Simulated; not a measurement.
# Cs3In6Rb, HSE06: a self-consistent calculation at fixed positions

Program: an electronic-structure code (development build), plane waves with its own PAW datasets. The cell is a crystal's, with a point defect. It was generated, and needn't be a real material.

## Input

Lengths are in Å, energies in eV and positions fractional. Keys for the starting density, mixing and convergence are left out.

```yaml
crystal:
  lattice:
    - [0.206924, 7.013984, -0.003604]
    - [7.002463, 0.206924, -0.016891]
    - [3.624875, 3.61476, -8.413704]
  atoms:
    - { symbol: Cs, position: [0.234916, 0.754091, 0.498901] }
    - { symbol: In, position: [0.981299, 0.296375, 0.01479] }
    - { symbol: In, position: [0.70844, 0.0014, 0.9869] }
    - { symbol: In, position: [0.98487, 0.694119, 0.012766] }
    - { symbol: In, position: [0.287989, 0.99578, 0.004236] }
    - { symbol: In, position: [0.133603, 0.134916, 0.71652] }
    - { symbol: In, position: [0.868531, 0.863172, 0.262523] }
    - { symbol: Cs, position: [0.388054, 0.382989, 0.227471] }
    - { symbol: Cs, position: [0.6036, 0.622089, 0.771595] }
    - { symbol: Rb, position: [0.74613, 0.239566, 0.495915] }
kpoints:
  mp_grid: { grid: [2, 2, 1], shift: [0, 0, 0] }
magnetization:
  spin_polarized: false
scf:
  occupations: { method: fermi_dirac }
hamiltonian:
  pseudopotentials: { kind: paw }
  xc: hse06
basis:
  ecutwfc: 420
```

## Result

The hybrid ran on the mesh above. Its free energy and density were then corrected to a 3×3×2 mesh, by adding the change that a PBE run showed between the two meshes.

- Free energy: -53908.9706 eV per cell, -5390.8971 eV per atom (its zero depends on the PAW datasets)
- Valence electrons: 114
- k-points at the start of the run: 4
- Spin: not polarised

Electrons near each atom are the smooth valence density's integral over a sphere (radii in Å: Cs 1.40, In 1.40, Rb 1.40). The spheres may overlap, only waves up to 11 Å⁻¹ are summed, and the values aren't ionic charges.

| Atom | Electrons |
|---|---|
| Cs 1 | 6.69 |
| In 2 | 11.44 |
| In 3 | 11.44 |
| In 4 | 11.48 |
| In 5 | 11.43 |
| In 6 | 11.37 |
| In 7 | 11.44 |
| Cs 8 | 6.69 |
| Cs 9 | 6.69 |
| Rb 10 | 7.45 |

Long-wave Fourier components of the smooth valence density, as its integral over the cell times exp(-iG·r), in electrons:

| h k l | d, Å | Re | Im |
|---|---|---|---|
| 0 0 1 | 8.403 | 31.1 | -1.88 |
| 1 0 1 | 6.468 | 20.2 | 0.22 |
| 0 1 1 | 6.468 | 18.9 | 2.89 |
| 1 0 0 | 6.464 | 22.3 | 2.49 |
| 0 1 0 | 6.446 | 21.3 | -0.23 |
| 1 1 1 | 5.102 | 8.07 | -0.27 |
| 1 -1 0 | 4.809 | 7.73 | -0.74 |
| 0 1 2 | 4.383 | 2.50 | -0.89 |
| 1 0 2 | 4.377 | 1.81 | -2.86 |
| 1 0 -1 | 4.373 | 3.69 | 4.29 |
| 1 1 2 | 4.369 | -4.10 | 0.51 |
| 0 1 -1 | 4.362 | 2.27 | 0.59 |
| 1 1 0 | 4.353 | -0.56 | 0.00 |
| 0 0 2 | 4.202 | 20.9 | -4.29 |

This state isn't known to be the ground state.
